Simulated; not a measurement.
# H2Rb6P4, a composed functional: a self-consistent calculation at fixed positions

Program: an electronic-structure code (development build), plane waves with its own PAW datasets. The cell is a known structure type with other elements put in, at an estimated volume. It was generated, and needn't be a real material.

## Input

Lengths are in Å, energies in eV and positions fractional. Keys for the starting density, mixing and convergence are left out.

```yaml
crystal:
  lattice:
    - [4.791945, 4.639133, 0.0]
    - [4.791945, -4.639133, 0.0]
    - [3.320502, 0.0, -8.866933]
  atoms:
    - { symbol: H, position: [0.2147, 0.7853, 0.75] }
    - { symbol: H, position: [0.7853, 0.2147, 0.25] }
    - { symbol: Rb, position: [0.15627, 0.84373, 0.25] }
    - { symbol: Rb, position: [0.84373, 0.15627, 0.75] }
    - { symbol: P, position: [0.09941, 0.65795, 0.64484] }
    - { symbol: P, position: [0.34205, 0.90059, 0.85516] }
    - { symbol: P, position: [0.90059, 0.34205, 0.35516] }
    - { symbol: P, position: [0.65795, 0.09941, 0.14484] }
    - { symbol: Rb, position: [0.34199, 0.24225, 0.4823] }
    - { symbol: Rb, position: [0.75775, 0.65801, 0.0177] }
    - { symbol: Rb, position: [0.65801, 0.75775, 0.5177] }
    - { symbol: Rb, position: [0.24225, 0.34199, 0.9823] }
kpoints:
  mp_grid: { grid: [3, 3, 2], shift: [0.5, 0.5, 0.0] }
magnetization:
  spin_polarized: false
scf:
  occupations: { method: gaussian, width: 0.1521 }
  lower_state_search: "off"
hamiltonian:
  pseudopotentials: { kind: paw }
  xc: { exchange: pbe, correlation: vwn5 }
basis:
  ecutwfc: 420
```

## Result

- Free energy: -22979.3877 eV per cell, -1914.9490 eV per atom (its zero depends on the PAW datasets)
- Energy extrapolated to zero smearing: -22979.2887 eV per cell
- Valence electrons: 76
- k-points at the start of the run: 8
- Spin: not polarised

Electrons near each atom are the smooth valence density's integral over a sphere (radii in Å: H 0.66, Rb 1.40, P 1.39). The spheres may overlap, only waves up to 11 Å⁻¹ are summed, and the values aren't ionic charges.

| Atom | Electrons |
|---|---|
| H 1 | 0.63 |
| H 2 | 0.63 |
| Rb 3 | 7.47 |
| Rb 4 | 7.47 |
| P 5 | 4.23 |
| P 6 | 4.23 |
| P 7 | 4.23 |
| P 8 | 4.23 |
| Rb 9 | 7.47 |
| Rb 10 | 7.47 |
| Rb 11 | 7.47 |
| Rb 12 | 7.47 |

Long-wave Fourier components of the smooth valence density, as its integral over the cell times exp(-iG·r), in electrons:

| h k l | d, Å | Re | Im |
|---|---|---|---|
| 0 1 0 | 6.451 | 3.55 | 0.00 |
| 1 0 0 | 6.451 | 3.55 | 0.00 |
| 0 1 1 | 5.983 | -1.01 | 0.00 |
| 1 0 1 | 5.983 | 1.01 | 0.00 |
| 0 1 -1 | 4.685 | -2.33 | 0.00 |
| 1 0 -1 | 4.685 | 2.33 | 0.00 |
| 1 -1 0 | 4.639 | 1.02 | 0.00 |
| 1 1 0 | 4.488 | -6.70 | 0.00 |
| 0 0 2 | 4.434 | 6.63 | 0.00 |
| 0 1 2 | 4.178 | -6.57 | 0.00 |
| 1 0 2 | 4.178 | -6.57 | 0.00 |
| 1 -1 1 | 4.111 | -8.02 | 0.00 |
| 1 -1 -1 | 4.111 | 8.02 | 0.00 |
| 1 1 2 | 3.914 | -21.5 | 0.00 |

This state isn't known to be the ground state.
